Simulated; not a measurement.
# Na2MgC2O6, PBE: a self-consistent calculation at fixed positions

Program: an electronic-structure code (development build), plane waves with its own PAW datasets. The cell is a slab in vacuum. It was generated, and needn't be a real material.

## Input

Lengths are in Å, energies in eV and positions fractional. Keys for the starting density, mixing and convergence are left out.

```yaml
crystal:
  lattice:
    - [4.936427, 0.0, 0.0]
    - [-2.443493, -4.301615, 0.0]
    - [0.0, 0.0, 20.62444684]
  atoms:
    - { symbol: Na, position: [0.906477, 0.132336, 0.43654895] }
    - { symbol: Na, position: [0.233083, 0.789677, 0.38944567] }
    - { symbol: Mg, position: [0.237619, 0.763739, 0.54507227] }
    - { symbol: C, position: [0.888299, 0.098457, 0.60656509] }
    - { symbol: C, position: [0.568632, 0.434928, 0.48742875] }
    - { symbol: O, position: [0.978138, 0.392379, 0.60538252] }
    - { symbol: O, position: [0.108961, 0.020089, 0.61055433] }
    - { symbol: O, position: [0.607299, 0.897298, 0.60594511] }
    - { symbol: O, position: [0.485107, 0.163931, 0.48340942] }
    - { symbol: O, position: [0.35089, 0.52238, 0.48340312] }
    - { symbol: O, position: [0.843772, 0.64011, 0.48300636] }
kpoints:
  mp_grid: { grid: [4, 4, 1], shift: [0.0, 0.5, 0.0] }
magnetization:
  spin_polarized: false
scf:
  occupations: { method: fermi_dirac }
hamiltonian:
  pseudopotentials: { kind: paw }
  xc: pbe
basis:
  ecutwfc: 420
```

## Result

- Free energy: -8803.8432 eV per cell, -800.3494 eV per atom (its zero depends on the PAW datasets)
- Energy extrapolated to zero smearing: -8803.7594 eV per cell
- Valence electrons: 72
- k-points at the start of the run: 8
- Spin: not polarised

Electrons near each atom are the smooth valence density's integral over a sphere (radii in Å: Na 1.40, Mg 1.40, C 1.06, O 0.95). The spheres may overlap, only waves up to 11 Å⁻¹ are summed, and the values aren't ionic charges.

| Atom | Electrons |
|---|---|
| Na 1 | 8.33 |
| Na 2 | 8.21 |
| Mg 3 | 9.50 |
| C 4 | 5.94 |
| C 5 | 6.37 |
| O 6 | 5.88 |
| O 7 | 5.81 |
| O 8 | 5.97 |
| O 9 | 6.13 |
| O 10 | 5.93 |
| O 11 | 6.06 |

Long-wave Fourier components of the smooth valence density, as its integral over the cell times exp(-iG·r), in electrons:

| h k l | d, Å | Re | Im |
|---|---|---|---|
| 0 0 1 | 20.624 | -63.3 | 5.25 |
| 0 0 2 | 10.312 | 41.3 | -7.24 |
| 0 0 3 | 6.875 | -15.7 | 4.36 |
| 0 0 4 | 5.156 | -3.35 | 2.32 |
| 0 1 0 | 4.302 | 6.61 | 6.60 |
| 1 0 0 | 4.292 | 6.91 | -8.14 |
| 1 -1 0 | 4.271 | -10.9 | 3.92 |
| 0 1 1 | 4.211 | -2.51 | -2.93 |
| 0 1 -1 | 4.211 | -5.71 | -8.15 |
| 1 0 1 | 4.202 | -6.83 | 9.37 |
| 1 0 -1 | 4.202 | -2.47 | 4.36 |
| 1 -1 1 | 4.182 | 5.34 | -1.35 |
| 1 -1 -1 | 4.182 | 12.7 | -3.61 |
| 0 0 5 | 4.125 | 10.4 | -9.66 |

This state isn't known to be the ground state.
